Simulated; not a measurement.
# Sr2MoFeO6, PBE +U: a self-consistent calculation at fixed positions

Program: an electronic-structure code (development build), plane waves with its own PAW datasets. The cell is a slab in vacuum. It was generated, and needn't be a real material.

## Input

Lengths are in Å, energies in eV and positions fractional. Keys for the starting density, mixing and convergence are left out.

```yaml
crystal:
  lattice:
    - [5.599696, 0.0, 0.0]
    - [2.790514, -4.84401, 0.0]
    - [0.0, 0.0, 20.47913754]
  atoms:
    - { symbol: Sr, position: [0.960544, 0.961413, 0.58076414] }
    - { symbol: Sr, position: [0.630751, 0.622851, 0.46884451] }
    - { symbol: Mo, position: [0.290087, 0.294357, 0.52429904], spin: 2.0 }
    - { symbol: Fe, position: [0.959065, 0.962317, 0.41505654], spin: -4.0 }
    - { symbol: O, position: [0.642937, 0.118504, 0.46660816] }
    - { symbol: O, position: [0.933886, 0.473625, 0.58494346] }
    - { symbol: O, position: [0.124454, 0.123242, 0.46795852] }
    - { symbol: O, position: [0.129508, 0.626552, 0.46926539] }
    - { symbol: O, position: [0.465275, 0.462546, 0.58242186] }
    - { symbol: O, position: [0.455006, 0.96005, 0.58318696] }
kpoints:
  mp_grid: { grid: [4, 4, 1], shift: [0.5, 0.0, 0.0] }
magnetization:
  spin_polarized: true
scf:
  occupations: { method: fermi_dirac, width: 0.0621 }
hamiltonian:
  pseudopotentials: { kind: paw }
  xc: pbe
  hubbard: { projectors: atomic, sites: [{ species: Fe, l: d, u_eff: 5.52 }] }
efield:
  axis: 3
  dipole_correction: true
basis:
  ecutwfc: 420
```

## Result

- Free energy: -19929.5758 eV per cell, -1992.9576 eV per atom (its zero depends on the PAW datasets)
- Energy extrapolated to zero smearing: -19929.5658 eV per cell
- Valence electrons: 86
- k-points at the start of the run: 8
- Spin: collinear
- Total spin moment of the cell: about -4.0 μB

Electrons near each atom are the smooth valence density's integral over a sphere (radii in Å: Sr 1.40, Mo 1.40, Fe 1.40, O 0.95). The spheres may overlap, only waves up to 11 Å⁻¹ are summed, and the values aren't ionic charges. The spin moments are the program's own, from other spheres that don't overlap.

| Atom | Electrons | Spin moment, μB |
|---|---|---|
| Sr 1 | 7.96 | 0.00 |
| Sr 2 | 8.00 | 0.00 |
| Mo 3 | 12.92 | -0.02 |
| Fe 4 | 15.75 | -3.09 |
| O 5 | 5.70 | -0.05 |
| O 6 | 5.48 | 0.00 |
| O 7 | 5.70 | -0.04 |
| O 8 | 5.70 | -0.03 |
| O 9 | 5.51 | -0.01 |
| O 10 | 5.52 | -0.01 |

Eigenvalues of the Hubbard occupation matrices (spin up; spin down):

- Fe 4 3d: 0.08 0.09 0.17 0.21 0.98; 0.99 0.99 0.99 1.00 1.00

Long-wave Fourier components of the smooth valence density, as the integral over the cell of the density times exp(-iG·r), in electrons:

| h k l | d, Å | Re | Im |
|---|---|---|---|
| 0 0 1 | 20.479 | -78.5 | 2.40 |
| 0 0 2 | 10.240 | 58.4 | -3.32 |
| 0 0 3 | 6.826 | -31.9 | 1.90 |
| 0 0 4 | 5.120 | 6.63 | 1.75 |
| 1 0 0 | 4.852 | 11.1 | -4.10 |
| 1 1 0 | 4.844 | 5.01 | 10.2 |
| 0 1 0 | 4.844 | 10.7 | -5.03 |
| 1 0 1 | 4.721 | -6.16 | -1.95 |
| 1 0 -1 | 4.721 | -12.1 | 11.1 |
| 1 1 1 | 4.714 | -0.81 | -16.2 |
| 1 1 -1 | 4.714 | -5.87 | -2.36 |
| 0 1 1 | 4.714 | -5.92 | -1.35 |
| 0 1 -1 | 4.714 | -11.6 | 12.1 |
| 1 0 2 | 4.385 | -1.35 | 5.30 |

This state isn't known to be the ground state.
